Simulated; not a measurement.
# Si2Ru2Er, PBE: a self-consistent calculation at fixed positions

Program: an electronic-structure code (development build), plane waves with its own PAW datasets. The cell matches entry 1528010 of the Crystallography Open Database, at 1.040 times its volume per atom.

## Input

Lengths are in Å, energies in eV and positions fractional. Keys for the starting density, mixing and convergence are left out.

```yaml
crystal:
  lattice:
    - [0.0, 4.079286, 0.0]
    - [4.079286, 0.0, 0.0]
    - [2.039643, 2.039643, -4.97144]
  atoms:
    - { symbol: Si, position: [0.378, 0.378, 0.244] }
    - { symbol: Si, position: [0.622, 0.622, 0.756] }
    - { symbol: Ru, position: [0.75, 0.25, 0.5] }
    - { symbol: Ru, position: [0.25, 0.75, 0.5] }
    - { symbol: Er, position: [0.0, 0.0, 0.0] }
kpoints:
  mp_grid: { grid: [5, 5, 4], shift: [0.5, 0.5, 0.0] }
magnetization:
  spin_polarized: false
scf:
  occupations: { method: fermi_dirac }
  lower_state_search: "off"
hamiltonian:
  pseudopotentials: { kind: paw }
  xc: pbe
basis:
  ecutwfc: 420
```

## Result

- Free energy: -25119.0583 eV per cell, -5023.8117 eV per atom (its zero depends on the PAW datasets)
- Energy extrapolated to zero smearing: -25118.7335 eV per cell
- Valence electrons: 62
- k-points at the start of the run: 33
- Spin: not polarised

Electrons near each atom are the smooth valence density's integral over a sphere (radii in Å: Si 1.40, Ru 1.40, Er 1.40). The spheres may overlap, only waves up to 11 Å⁻¹ are summed, and the values aren't ionic charges.

| Atom | Electrons |
|---|---|
| Si 1 | 3.94 |
| Si 2 | 3.94 |
| Ru 3 | 15.42 |
| Ru 4 | 15.42 |
| Er 5 | 19.98 |

Long-wave Fourier components of the smooth valence density, as its integral over the cell times exp(-iG·r), in electrons:

| h k l | d, Å | Re | Im |
|---|---|---|---|
| 0 0 1 | 4.971 | -7.83 | 0.00 |
| 0 1 0 | 3.774 | 13.9 | 0.00 |
| 0 1 1 | 3.774 | 13.9 | 0.00 |
| 1 0 0 | 3.774 | 13.9 | 0.00 |
| 1 0 1 | 3.774 | 13.9 | 0.00 |
| 1 1 1 | 2.885 | -2.54 | 0.00 |
| 1 -1 0 | 2.885 | -2.54 | 0.00 |
| 0 1 2 | 2.572 | 13.9 | 0.00 |
| 0 1 -1 | 2.572 | 13.9 | 0.00 |
| 1 0 2 | 2.572 | 13.9 | 0.00 |
| 1 0 -1 | 2.572 | 13.9 | 0.00 |
| 1 1 0 | 2.495 | 28.5 | 0.00 |
| 1 1 2 | 2.495 | 28.5 | 0.00 |
| 1 -1 1 | 2.495 | 28.5 | 0.00 |

This state isn't known to be the ground state.
